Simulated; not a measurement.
# C4Tb2H6S3, PBE: a self-consistent calculation at fixed positions

Program: an electronic-structure code (development build), plane waves with its own PAW datasets. The cell is a stack of two films. It was generated, and needn't be a real material.

## Input

Lengths are in Å, energies in eV and positions fractional. Keys for the starting density, mixing and convergence are left out.

```yaml
crystal:
  lattice:
    - [3.939839, 0.003184, -0.029377]
    - [1.972851, 3.733083, -0.044767]
    - [-0.128509, -0.142917, 16.965954]
  atoms:
    - { symbol: C, position: [0.843518, 0.257877, 0.035279] }
    - { symbol: C, position: [0.581184, 0.786738, 0.219086] }
    - { symbol: C, position: [0.004795, 0.940746, 0.074633] }
    - { symbol: C, position: [0.750153, 0.453068, 0.253467] }
    - { symbol: Tb, position: [0.28826, 0.37232, 0.150913] }
    - { symbol: Tb, position: [0.040378, 0.880258, 0.32523] }
    - { symbol: H, position: [0.565955, 0.121979, 0.529696] }
    - { symbol: H, position: [0.898041, 0.462728, 0.728865] }
    - { symbol: H, position: [0.213636, 0.818088, 0.930774] }
    - { symbol: H, position: [0.873486, 0.480805, 0.427923] }
    - { symbol: H, position: [0.231359, 0.785978, 0.628143] }
    - { symbol: H, position: [0.542434, 0.145005, 0.826873] }
    - { symbol: S, position: [0.216885, 0.804341, 0.481272] }
    - { symbol: S, position: [0.540985, 0.122208, 0.678741] }
    - { symbol: S, position: [0.876077, 0.461357, 0.878862] }
kpoints:
  mp_grid: { grid: [5, 5, 1], shift: [0.0, 0.5, 0.0] }
magnetization:
  spin_polarized: false
scf:
  occupations: { method: fermi_dirac }
  lower_state_search: "off"
hamiltonian:
  pseudopotentials: { kind: paw }
  xc: pbe
basis:
  ecutwfc: 420
```

## Result

- Free energy: -23667.7131 eV per cell, -1577.8475 eV per atom (its zero depends on the PAW datasets)
- Energy extrapolated to zero smearing: -23666.8891 eV per cell
- Valence electrons: 78
- k-points at the start of the run: 13
- Spin: not polarised

Electrons near each atom are the smooth valence density's integral over a sphere (radii in Å: C 1.06, Tb 1.40, H 0.66, S 1.32). The spheres may overlap, only waves up to 11 Å⁻¹ are summed, and the values aren't ionic charges.

| Atom | Electrons |
|---|---|
| C 1 | 3.78 |
| C 2 | 4.01 |
| C 3 | 3.90 |
| C 4 | 4.02 |
| Tb 5 | 16.80 |
| Tb 6 | 16.83 |
| H 7 | 0.39 |
| H 8 | 0.38 |
| H 9 | 0.36 |
| H 10 | 0.47 |
| H 11 | 0.38 |
| H 12 | 0.38 |
| S 13 | 4.96 |
| S 14 | 4.79 |
| S 15 | 4.76 |

Long-wave Fourier components of the smooth valence density, as its integral over the cell times exp(-iG·r), in electrons:

| h k l | d, Å | Re | Im |
|---|---|---|---|
| 0 0 1 | 16.963 | 5.00 | -30.7 |
| 0 0 2 | 8.481 | -14.7 | -5.21 |
| 0 0 3 | 5.654 | -1.47 | -0.48 |
| 0 0 4 | 4.241 | -10.8 | -1.53 |
| 0 1 0 | 3.731 | 1.17 | -0.16 |
| 0 1 -1 | 3.657 | -16.3 | -13.0 |
| 0 1 1 | 3.631 | -6.27 | -13.3 |
| 1 1 0 | 3.486 | 7.94 | 11.2 |
| 1 0 0 | 3.482 | 11.2 | -9.61 |
| 0 1 -2 | 3.436 | 16.8 | -9.93 |
| 1 1 -1 | 3.429 | -16.9 | 7.88 |
| 1 0 -1 | 3.414 | 8.52 | 9.30 |
| 1 0 1 | 3.407 | -12.8 | -9.36 |
| 1 1 1 | 3.401 | 0.77 | -7.62 |

This state isn't known to be the ground state.
